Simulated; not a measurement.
# Se6Nd, a composed functional: a self-consistent calculation at fixed positions

Program: an electronic-structure code (development build), plane waves with its own PAW datasets. The system is an isolated atom, molecule or cluster in a periodic box.

## Input

Lengths are in Å, energies in eV and positions fractional. Keys for the starting density, mixing and convergence are left out.

```yaml
crystal:
  lattice:
    - [14.776144, 0.0, 0.0]
    - [0.0, 14.776144, 0.0]
    - [0.0, 0.0, 14.776144]
  atoms:
    - { symbol: Se, position: [0.358572495, 0.418346889, 0.39599974] }
    - { symbol: Se, position: [0.641427505, 0.418346889, 0.39599974] }
    - { symbol: Se, position: [0.5, 0.336693777, 0.60400026] }
    - { symbol: Se, position: [0.5, 0.663306223, 0.39599974] }
    - { symbol: Nd, position: [0.5, 0.5, 0.5] }
    - { symbol: Se, position: [0.358572495, 0.581653111, 0.60400026] }
    - { symbol: Se, position: [0.641427505, 0.581653111, 0.60400026] }
kpoints:
  mp_grid: { grid: [1, 1, 1], shift: [0, 0, 0] }
magnetization:
  spin_polarized: false
scf:
  occupations: { method: fermi_dirac, width: 0.0439 }
hamiltonian:
  pseudopotentials: { kind: paw }
  xc:
    exchange: pbe
    correlation: pbe
    exx: { coeff: 0.447, omega: 0.222 }
basis:
  ecutwfc: 420
```

## Result

- Free energy: -40153.7873 eV per cell, -5736.2553 eV per atom (its zero depends on the PAW datasets)
- Valence electrons: 110
- Spin: not polarised

Electrons near each atom are the smooth valence density's integral over a sphere (radii in Å: Se 1.40, Nd 1.40). The spheres may overlap, only waves up to 11 Å⁻¹ are summed, and the values aren't ionic charges.

| Atom | Electrons |
|---|---|
| Se 1 | 14.61 |
| Se 2 | 14.62 |
| Se 3 | 14.61 |
| Se 4 | 14.61 |
| Nd 5 | 11.28 |
| Se 6 | 14.61 |
| Se 7 | 14.62 |

Long-wave Fourier components of the smooth valence density, as its integral over the cell times exp(-iG·r), in electrons:

| h k l | d, Å | Re | Im |
|---|---|---|---|
| 0 0 1 | 14.776 | -88.2 | 0.00 |
| 0 1 0 | 14.776 | -84.3 | 0.00 |
| 1 0 0 | 14.776 | -84.3 | 0.01 |
| 0 1 1 | 10.448 | 65.7 | 0.00 |
| 0 1 -1 | 10.448 | 70.5 | 0.00 |
| 1 0 1 | 10.448 | 68.1 | -0.01 |
| 1 0 -1 | 10.448 | 68.1 | -0.01 |
| 1 1 0 | 10.448 | 62.6 | -0.02 |
| 1 -1 0 | 10.448 | 62.6 | -0.02 |
| 1 1 1 | 8.531 | -55.4 | 0.01 |
| 1 1 -1 | 8.531 | -46.8 | 0.01 |
| 1 -1 1 | 8.531 | -46.8 | 0.01 |
| 1 -1 -1 | 8.531 | -55.4 | 0.01 |
| 0 0 2 | 7.388 | 35.2 | 0.00 |

This state isn't known to be the ground state.
